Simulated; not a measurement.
# K2S8Ce2Si2, r2SCAN: a self-consistent calculation at fixed positions

Program: an electronic-structure code (development build), plane waves with its own PAW datasets. The cell is strained, with displaced atoms. It was generated, and needn't be a real material.

## Input

Lengths are in Å, energies in eV and positions fractional. Keys for the starting density, mixing and convergence are left out.

```yaml
crystal:
  lattice:
    - [6.353485, -0.119152, -0.069037]
    - [-0.120442, 6.595472, 0.046151]
    - [-2.634724, 0.10571, 8.231808]
  atoms:
    - { symbol: K, position: [0.770953, 0.239484, 0.941643] }
    - { symbol: K, position: [0.267733, 0.774871, 0.062063] }
    - { symbol: S, position: [0.966293, 0.001903, 0.277776] }
    - { symbol: S, position: [0.039768, 0.474019, 0.725853] }
    - { symbol: S, position: [0.995011, 0.963929, 0.726042] }
    - { symbol: S, position: [0.002145, 0.53021, 0.275354] }
    - { symbol: Ce, position: [0.726635, 0.212359, 0.45406] }
    - { symbol: Ce, position: [0.257796, 0.709128, 0.517749] }
    - { symbol: Si, position: [0.203401, 0.234509, 0.314592] }
    - { symbol: Si, position: [0.792323, 0.72035, 0.687963] }
    - { symbol: S, position: [0.405529, 0.303357, 0.147986] }
    - { symbol: S, position: [0.551225, 0.746922, 0.833731] }
    - { symbol: S, position: [0.400906, 0.236814, 0.575982] }
    - { symbol: S, position: [0.629101, 0.740714, 0.449761] }
kpoints:
  mp_grid: { grid: [3, 3, 3], shift: [0.0, 0.5, 0.5] }
magnetization:
  spin_polarized: false
scf:
  occupations: { method: fermi_dirac, width: 0.0166 }
  lower_state_search: standard
hamiltonian:
  pseudopotentials: { kind: paw }
  xc: r2scan
basis:
  ecutwfc: 500
```

## Result

- Free energy: -24807.9933 eV per cell, -1771.9995 eV per atom (its zero depends on the PAW datasets)
- Energy extrapolated to zero smearing: -24807.9807 eV per cell
- Valence electrons: 98
- k-points at the start of the run: 14
- Spin: not polarised

Electrons near each atom are the smooth valence density's integral over a sphere (radii in Å: K 1.40, S 1.32, Ce 1.40, Si 1.40). The spheres may overlap, only waves up to 11 Å⁻¹ are summed, and the values aren't ionic charges.

| Atom | Electrons |
|---|---|
| K 1 | 7.82 |
| K 2 | 7.83 |
| S 3 | 5.52 |
| S 4 | 5.37 |
| S 5 | 5.58 |
| S 6 | 5.46 |
| Ce 7 | 9.29 |
| Ce 8 | 9.38 |
| Si 9 | 3.83 |
| Si 10 | 4.28 |
| S 11 | 5.34 |
| S 12 | 5.35 |
| S 13 | 5.45 |
| S 14 | 5.65 |

Long-wave Fourier components of the smooth valence density, as its integral over the cell times exp(-iG·r), in electrons:

| h k l | d, Å | Re | Im |
|---|---|---|---|
| 0 0 1 | 8.202 | -14.9 | -0.65 |
| 0 1 0 | 6.592 | -0.42 | 1.40 |
| 1 0 0 | 6.028 | 3.27 | -0.72 |
| 1 0 -1 | 5.807 | 6.06 | -0.64 |
| 0 1 1 | 5.172 | -5.44 | -1.42 |
| 0 1 -1 | 5.105 | 6.62 | -0.79 |
| 1 -1 0 | 4.519 | -13.2 | 5.12 |
| 1 -1 -1 | 4.445 | 1.31 | -0.99 |
| 1 1 0 | 4.381 | 14.8 | 4.75 |
| 1 1 -1 | 4.275 | -0.06 | -3.81 |
| 1 0 1 | 4.260 | -4.65 | -1.48 |
| 0 0 2 | 4.101 | 6.29 | 1.06 |
| 1 0 -2 | 4.032 | 0.62 | -1.46 |
| 1 -1 1 | 3.602 | -5.12 | -0.34 |

This state isn't known to be the ground state.
